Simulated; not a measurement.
# O12Pt2Na4H12, a composed functional: a self-consistent calculation at fixed positions

Program: an electronic-structure code (development build), plane waves with its own PAW datasets. The cell is a slab in vacuum. It was generated, and needn't be a real material.

## Input

Lengths are in Å, energies in eV and positions fractional. Keys for the starting density, mixing and convergence are left out.

```yaml
crystal:
  lattice:
    - [5.803395, 0.0, 0.0]
    - [2.916845, 5.080082, 0.0]
    - [0.0, 0.0, 25.07456485]
  atoms:
    - { symbol: O, position: [0.293431, 0.729756, 0.34168345] }
    - { symbol: O, position: [0.272928, 0.738843, 0.52328287] }
    - { symbol: O, position: [0.969534, 0.299218, 0.33898893] }
    - { symbol: O, position: [0.943827, 0.307953, 0.52405598] }
    - { symbol: O, position: [0.721179, 0.985216, 0.34128198] }
    - { symbol: O, position: [0.705217, 0.978685, 0.52478077] }
    - { symbol: O, position: [0.689498, 0.27292, 0.43025159] }
    - { symbol: O, position: [0.666994, 0.281836, 0.61373475] }
    - { symbol: O, position: [0.010209, 0.706649, 0.4318916] }
    - { symbol: O, position: [0.983217, 0.708431, 0.61241094] }
    - { symbol: O, position: [0.252624, 0.024215, 0.43213604] }
    - { symbol: O, position: [0.234956, 0.025596, 0.61442756] }
    - { symbol: Pt, position: [0.982809, 0.006947, 0.47762881] }
    - { symbol: Pt, position: [0.955378, 0.008877, 0.6598578] }
    - { symbol: Na, position: [0.310448, 0.333218, 0.47539403] }
    - { symbol: Na, position: [0.292913, 0.335984, 0.66101107] }
    - { symbol: Na, position: [0.648288, 0.663729, 0.47657502] }
    - { symbol: Na, position: [0.623509, 0.67785, 0.66100609] }
    - { symbol: H, position: [0.342506, 0.800218, 0.36868692] }
    - { symbol: H, position: [0.317702, 0.806351, 0.55156325] }
    - { symbol: H, position: [0.848323, 0.341923, 0.36866134] }
    - { symbol: H, position: [0.819605, 0.352222, 0.55205071] }
    - { symbol: H, position: [0.794623, 0.858031, 0.3682286] }
    - { symbol: H, position: [0.764039, 0.868937, 0.55191143] }
    - { symbol: H, position: [0.640461, 0.200542, 0.40287009] }
    - { symbol: H, position: [0.615129, 0.206053, 0.58591838] }
    - { symbol: H, position: [0.134149, 0.653731, 0.40483058] }
    - { symbol: H, position: [0.110139, 0.661899, 0.58830948] }
    - { symbol: H, position: [0.18425, 0.157687, 0.40257946] }
    - { symbol: H, position: [0.158736, 0.16239, 0.58740846] }
kpoints:
  mp_grid: { grid: [4, 4, 1], shift: [0.0, 0.5, 0.0] }
magnetization:
  spin_polarized: false
scf:
  occupations: { method: fermi_dirac, width: 0.0357 }
  lower_state_search: "off"
hamiltonian:
  pseudopotentials: { kind: paw }
  xc:
    exchange: { pbe: { weight: 1.0, kappa: 0.974, mu: 0.1879 } }
    correlation: pbe
efield:
  axis: 3
  dipole_correction: true
basis:
  ecutwfc: 420
```

## Result

- Free energy: -37848.5087 eV per cell, -1261.6170 eV per atom (its zero depends on the PAW datasets)
- Energy extrapolated to zero smearing: -37848.4477 eV per cell
- Valence electrons: 156
- k-points at the start of the run: 8
- Spin: not polarised

Electrons near each atom are the smooth valence density's integral over a sphere (radii in Å: O 0.95, Pt 1.40, Na 1.40, H 0.66). The spheres may overlap, only waves up to 11 Å⁻¹ are summed, and the values aren't ionic charges.

| Atom | Electrons |
|---|---|
| O 1 | 5.57 |
| O 2 | 5.92 |
| O 3 | 5.51 |
| O 4 | 5.87 |
| O 5 | 5.54 |
| O 6 | 5.93 |
| O 7 | 5.88 |
| O 8 | 5.86 |
| O 9 | 5.88 |
| O 10 | 5.91 |
| O 11 | 5.83 |
| O 12 | 5.84 |
| Pt 13 | 17.41 |
| Pt 14 | 17.02 |
| Na 15 | 8.44 |
| Na 16 | 8.36 |
| Na 17 | 8.43 |
| Na 18 | 8.21 |
| H 19 | 1.23 |
| H 20 | 1.23 |
| H 21 | 1.07 |
| H 22 | 1.13 |
| H 23 | 1.15 |
| H 24 | 1.33 |
| H 25 | 1.18 |
| H 26 | 1.10 |
| H 27 | 1.18 |
| H 28 | 1.31 |
| H 29 | 0.96 |
| H 30 | 1.05 |

Long-wave Fourier components of the smooth valence density, as its integral over the cell times exp(-iG·r), in electrons:

| h k l | d, Å | Re | Im |
|---|---|---|---|
| 0 0 1 | 25.075 | -121 | 15.3 |
| 0 0 2 | 12.537 | 46.2 | -13.6 |
| 0 0 3 | 8.358 | 10.6 | -6.10 |
| 0 0 4 | 6.269 | -14.2 | 28.6 |
| 0 1 0 | 5.080 | 27.4 | -1.49 |
| 1 1 0 | 5.046 | 27.0 | 2.47 |
| 1 0 0 | 5.033 | 27.0 | 4.84 |
| 0 0 5 | 5.015 | -19.5 | -37.9 |
| 0 1 1 | 4.979 | -20.0 | 4.93 |
| 0 1 -1 | 4.979 | -22.3 | -2.72 |
| 1 1 1 | 4.947 | -23.6 | 0.93 |
| 1 1 -1 | 4.947 | -18.4 | -4.52 |
| 1 0 1 | 4.934 | -21.9 | -0.04 |
| 1 0 -1 | 4.934 | -20.0 | -6.61 |

This state isn't known to be the ground state.
